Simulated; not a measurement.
# Sn2ZnNa6, revPBE: a self-consistent calculation at fixed positions

Program: an electronic-structure code (development build), plane waves with its own PAW datasets. The cell matches entry 4101591 of the Crystallography Open Database, at 1.025 times its volume per atom.

## Input

Lengths are in Å, energies in eV and positions fractional. Keys for the starting density, mixing and convergence are left out.

```yaml
crystal:
  lattice:
    - [0.0, 5.518734, 0.0]
    - [5.080325, -2.759367, 0.0]
    - [1.318666, 0.0, -9.300317]
  atoms:
    - { symbol: Sn, position: [0.14474, 0.28948, 0.75097] }
    - { symbol: Sn, position: [0.85526, 0.71052, 0.24903] }
    - { symbol: Zn, position: [0.0, 0.0, 0.0] }
    - { symbol: Na, position: [0.4703, 0.9406, 0.7247] }
    - { symbol: Na, position: [0.5297, 0.0594, 0.2753] }
    - { symbol: Na, position: [0.2926, 0.5852, 0.0705] }
    - { symbol: Na, position: [0.7074, 0.4148, 0.9295] }
    - { symbol: Na, position: [0.1736, 0.3472, 0.4092] }
    - { symbol: Na, position: [0.8264, 0.6528, 0.5908] }
kpoints:
  mp_grid: { grid: [4, 4, 2], shift: [0.0, 0.0, 0.0] }
magnetization:
  spin_polarized: false
scf:
  occupations: { method: fermi_dirac, width: 0.0239 }
  lower_state_search: "off"
hamiltonian:
  pseudopotentials: { kind: paw }
  xc: revpbe
basis:
  ecutwfc: 420
```

## Result

- Free energy: -24315.1837 eV per cell, -2701.6871 eV per atom (its zero depends on the PAW datasets)
- Energy extrapolated to zero smearing: -24315.1820 eV per cell
- Valence electrons: 94
- k-points at the start of the run: 14
- Spin: not polarised

Electrons near each atom are the smooth valence density's integral over a sphere (radii in Å: Sn 1.40, Zn 1.40, Na 1.40). The spheres may overlap, only waves up to 11 Å⁻¹ are summed, and the values aren't ionic charges.

| Atom | Electrons |
|---|---|
| Sn 1 | 12.27 |
| Sn 2 | 12.27 |
| Zn 3 | 11.17 |
| Na 4 | 8.24 |
| Na 5 | 8.24 |
| Na 6 | 8.25 |
| Na 7 | 8.25 |
| Na 8 | 8.22 |
| Na 9 | 8.22 |

Long-wave Fourier components of the smooth valence density, as its integral over the cell times exp(-iG·r), in electrons:

| h k l | d, Å | Re | Im |
|---|---|---|---|
| 0 0 1 | 9.300 | 10.0 | 0.00 |
| 0 1 0 | 5.030 | -3.10 | 0.00 |
| 1 0 0 | 4.838 | 12.0 | 0.00 |
| 1 -1 0 | 4.838 | 12.0 | 0.00 |
| 0 1 1 | 4.710 | 15.9 | 0.00 |
| 0 0 2 | 4.650 | -10.5 | 0.00 |
| 1 0 1 | 4.416 | 9.13 | 0.00 |
| 1 -1 -1 | 4.416 | 9.13 | 0.00 |
| 0 1 -1 | 4.185 | -8.36 | 0.00 |
| 1 0 -1 | 4.178 | -3.05 | 0.00 |
| 1 -1 1 | 4.178 | -3.05 | 0.00 |
| 0 1 2 | 3.682 | 8.21 | 0.00 |
| 1 0 2 | 3.472 | 11.5 | 0.00 |
| 1 -1 -2 | 3.472 | 11.5 | 0.00 |

This state isn't known to be the ground state.
